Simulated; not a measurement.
# W2Li2O8Ni, PBE: a self-consistent calculation at fixed positions

Program: an electronic-structure code (development build), plane waves with its own PAW datasets. The cell is disordered. It was generated, and needn't be a real material.

## Input

Lengths are in Å, energies in eV and positions fractional. Keys for the starting density, mixing and convergence are left out.

```yaml
crystal:
  lattice:
    - [5.921746, -0.628172, -0.919398]
    - [-0.453856, 5.320613, -0.287065]
    - [-0.214455, -0.519082, 4.598059]
  atoms:
    - { symbol: W, position: [0.236998, 0.465447, 0.820121] }
    - { symbol: W, position: [0.901413, 0.354017, 0.225263] }
    - { symbol: Li, position: [0.665437, 0.932611, 0.771509] }
    - { symbol: Li, position: [0.993283, 0.86064, 0.162953] }
    - { symbol: O, position: [0.481351, 0.303284, 0.457565] }
    - { symbol: O, position: [0.265483, 0.022066, 0.576311] }
    - { symbol: O, position: [0.831528, 0.295238, 0.695865] }
    - { symbol: O, position: [0.274729, 0.664767, 0.328601] }
    - { symbol: O, position: [0.565198, 0.283281, 0.8364] }
    - { symbol: O, position: [0.658641, 0.549884, 0.723103] }
    - { symbol: O, position: [0.964307, 0.0316, 0.598382] }
    - { symbol: O, position: [0.5345, 0.756466, 0.198907] }
    - { symbol: Ni, position: [0.36516, 0.0435, 0.046569] }
kpoints:
  mp_grid: { grid: [3, 4, 4], shift: [0.0, 0.5, 0.5] }
magnetization:
  spin_polarized: false
scf:
  occupations: { method: fermi_dirac }
  lower_state_search: "off"
hamiltonian:
  pseudopotentials: { kind: paw }
  xc: pbe
basis:
  ecutwfc: 420
```

## Result

- Free energy: -31528.2663 eV per cell, -2425.2513 eV per atom (its zero depends on the PAW datasets)
- Energy extrapolated to zero smearing: -31528.1022 eV per cell
- Valence electrons: 100
- k-points at the start of the run: 24
- Spin: not polarised

Electrons near each atom are the smooth valence density's integral over a sphere (radii in Å: W 1.40, Li 1.40, O 0.95, Ni 1.38). The spheres may overlap, only waves up to 11 Å⁻¹ are summed, and the values aren't ionic charges.

| Atom | Electrons |
|---|---|
| W 1 | 11.86 |
| W 2 | 11.96 |
| Li 3 | 3.21 |
| Li 4 | 2.98 |
| O 5 | 5.46 |
| O 6 | 5.42 |
| O 7 | 5.53 |
| O 8 | 5.39 |
| O 9 | 5.59 |
| O 10 | 5.50 |
| O 11 | 5.42 |
| O 12 | 5.42 |
| Ni 13 | 17.53 |

Long-wave Fourier components of the smooth valence density, as its integral over the cell times exp(-iG·r), in electrons:

| h k l | d, Å | Re | Im |
|---|---|---|---|
| 1 0 0 | 5.782 | -11.6 | -12.4 |
| 0 1 0 | 5.154 | 0.75 | -18.0 |
| 0 0 1 | 4.460 | 7.65 | 3.66 |
| 1 -1 0 | 4.339 | -11.4 | -6.97 |
| 1 0 -1 | 3.981 | -6.79 | -6.20 |
| 0 1 -1 | 3.767 | -3.60 | 4.31 |
| 1 1 0 | 3.492 | -0.51 | -12.2 |
| 1 0 1 | 3.206 | -13.0 | -8.31 |
| 1 1 -1 | 3.199 | -6.14 | -8.01 |
| 1 -1 1 | 3.115 | -7.80 | 6.58 |
| 1 -1 -1 | 3.105 | -9.73 | -15.6 |
| 0 1 1 | 3.080 | 13.9 | -5.11 |
| 2 0 0 | 2.891 | -2.65 | 16.9 |
| 2 -1 0 | 2.791 | -6.58 | 16.8 |

This state isn't known to be the ground state.
